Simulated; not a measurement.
# B3TlO6, PBEsol with spin-orbit coupling: a self-consistent calculation at fixed positions

Program: an electronic-structure code (development build), plane waves with its own PAW datasets. The cell is a known structure type with other elements put in, then strained and with its atoms displaced. It was generated, and needn't be a real material.

## Input

Lengths are in Å, energies in eV and positions fractional. Keys for the starting density, mixing and convergence are left out.

```yaml
crystal:
  lattice:
    - [3.450805, 2.428045, -0.000888]
    - [3.444792, -2.419476, -0.014073]
    - [1.711222, -0.01444, -6.175625]
  atoms:
    - { symbol: B, position: [0.705545, 0.298733, 0.496439] }
    - { symbol: B, position: [0.308847, 0.203128, 0.304601] }
    - { symbol: B, position: [0.80337, 0.692918, 0.69607] }
    - { symbol: Tl, position: [0.99946, 0.00489, 0.000404] }
    - { symbol: O, position: [0.398205, 0.319989, 0.448215] }
    - { symbol: O, position: [0.69074, 0.605159, 0.547396] }
    - { symbol: O, position: [0.498265, 0.090384, 0.122671] }
    - { symbol: O, position: [0.911581, 0.500367, 0.875452] }
    - { symbol: O, position: [0.790952, 0.023148, 0.681624] }
    - { symbol: O, position: [0.973495, 0.203571, 0.310523] }
kpoints:
  mp_grid: { grid: [5, 5, 3], shift: [0.5, 0.5, 0.0] }
magnetization:
  noncollinear: true
  spin_orbit: true
scf:
  occupations: { method: fermi_dirac }
hamiltonian:
  pseudopotentials: { kind: paw_fr }
  xc: pbesol
basis:
  ecutwfc: 420
```

## Result

- Free energy: -15156.7644 eV per cell, -1515.6764 eV per atom (its zero depends on the PAW datasets)
- Energy extrapolated to zero smearing: -15156.7640 eV per cell
- Valence electrons: 58
- k-points at the start of the run: 38
- Spin: spinor wavefunctions, with every site's spin moment under 0.01 μB

Electrons near each atom are the smooth valence density's integral over a sphere (radii in Å: B 1.15, Tl 1.40, O 0.95). The spheres may overlap, only waves up to 11 Å⁻¹ are summed, and the values aren't ionic charges.

| Atom | Electrons |
|---|---|
| B 1 | 5.74 |
| B 2 | 5.65 |
| B 3 | 5.91 |
| Tl 4 | 11.40 |
| O 5 | 6.12 |
| O 6 | 6.10 |
| O 7 | 5.87 |
| O 8 | 5.90 |
| O 9 | 6.01 |
| O 10 | 5.97 |

Long-wave Fourier components of the smooth valence density, as its integral over the cell times exp(-iG·r), in electrons:

| h k l | d, Å | Re | Im |
|---|---|---|---|
| 0 0 1 | 6.172 | -0.27 | -0.28 |
| 1 0 0 | 3.923 | 7.65 | 11.8 |
| 0 1 0 | 3.908 | 7.43 | -11.7 |
| 0 1 1 | 3.575 | 0.57 | -2.04 |
| 1 0 1 | 3.570 | 0.70 | 1.30 |
| 1 1 1 | 3.321 | 0.43 | -0.91 |
| 1 1 0 | 3.321 | -0.33 | 0.06 |
| 1 0 -1 | 3.101 | 19.2 | -7.37 |
| 0 0 2 | 3.086 | 7.70 | -0.08 |
| 0 1 -1 | 3.083 | 19.4 | 6.51 |
| 1 1 2 | 2.643 | 9.05 | 0.16 |
| 1 1 -1 | 2.643 | 2.59 | 0.00 |
| 0 1 2 | 2.640 | 3.06 | -7.44 |
| 1 0 2 | 2.631 | 3.14 | 6.94 |

This state isn't known to be the ground state.
